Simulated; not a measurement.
# Dy2Si2O7, r2SCAN: a self-consistent calculation at fixed positions

Program: an electronic-structure code (development build), plane waves with its own PAW datasets. The cell is a known structure type with other elements put in, at an estimated volume. It was generated, and needn't be a real material.

## Input

Lengths are in Å, energies in eV and positions fractional. Keys for the starting density, mixing and convergence are left out.

```yaml
crystal:
  lattice:
    - [3.486548, 4.55273, 0.0]
    - [3.486548, -4.55273, 0.0]
    - [0.979679, 0.0, -4.697641]
  atoms:
    - { symbol: Dy, position: [0.69345, 0.30655, 0.5], spin: 5.0 }
    - { symbol: Dy, position: [0.30655, 0.69345, 0.5], spin: -5.0 }
    - { symbol: Si, position: [0.2186, 0.2186, 0.087] }
    - { symbol: Si, position: [0.7814, 0.7814, 0.913] }
    - { symbol: O, position: [0.3804, 0.3804, 0.787] }
    - { symbol: O, position: [0.6196, 0.6196, 0.213] }
    - { symbol: O, position: [0.0, 0.0, 0.0] }
    - { symbol: O, position: [0.3862, 0.0852, 0.2787] }
    - { symbol: O, position: [0.9148, 0.6138, 0.7213] }
    - { symbol: O, position: [0.6138, 0.9148, 0.7213] }
    - { symbol: O, position: [0.0852, 0.3862, 0.2787] }
kpoints:
  mp_grid: { grid: [4, 4, 4], shift: [0.5, 0.5, 0.0] }
magnetization:
  spin_polarized: true
scf:
  occupations: { method: fermi_dirac }
hamiltonian:
  pseudopotentials: { kind: paw }
  xc: r2scan
basis:
  ecutwfc: 500
```

## Result

- Free energy: -26514.1500 eV per cell, -2410.3773 eV per atom (its zero depends on the PAW datasets)
- Energy extrapolated to zero smearing: -26514.1490 eV per cell
- Valence electrons: 90
- k-points at the start of the run: 22
- Spin: collinear
- Total spin moment of the cell: about 0.0 μB

Electrons near each atom are the smooth valence density's integral over a sphere (radii in Å: Dy 1.40, Si 1.40, O 0.95). The spheres may overlap, only waves up to 11 Å⁻¹ are summed, and the values aren't ionic charges. The spin moments are the program's own, from other spheres that don't overlap.

| Atom | Electrons | Spin moment, μB |
|---|---|---|
| Dy 1 | 17.77 | 4.91 |
| Dy 2 | 17.77 | -4.91 |
| Si 3 | 6.67 | 0.00 |
| Si 4 | 6.67 | 0.00 |
| O 5 | 5.89 | 0.00 |
| O 6 | 5.89 | 0.00 |
| O 7 | 5.96 | 0.00 |
| O 8 | 5.85 | 0.00 |
| O 9 | 5.85 | 0.00 |
| O 10 | 5.85 | 0.00 |
| O 11 | 5.85 | 0.00 |

Long-wave Fourier components of the smooth valence density, as the integral over the cell of the density times exp(-iG·r), in electrons:

| h k l | d, Å | Re | Im |
|---|---|---|---|
| 0 1 0 | 5.462 | -12.1 | 0.00 |
| 1 0 0 | 5.462 | -12.1 | 0.00 |
| 0 0 1 | 4.698 | -24.1 | 0.00 |
| 1 -1 0 | 4.553 | -10.2 | 0.00 |
| 0 1 1 | 3.889 | 7.28 | 0.00 |
| 1 0 1 | 3.889 | 7.28 | 0.00 |
| 1 1 0 | 3.413 | 11.0 | 0.00 |
| 0 1 -1 | 3.305 | 18.4 | 0.00 |
| 1 0 -1 | 3.305 | 18.4 | 0.00 |
| 1 -1 1 | 3.269 | 30.0 | 0.00 |
| 1 -1 -1 | 3.269 | 30.0 | 0.00 |
| 1 1 1 | 3.076 | -31.6 | 0.00 |
| 1 -2 0 | 2.773 | 17.5 | 0.00 |
| 2 -1 0 | 2.773 | 17.5 | 0.00 |

This state isn't known to be the ground state. An open f shell has many self-consistent states, and a run often ends in a higher one.
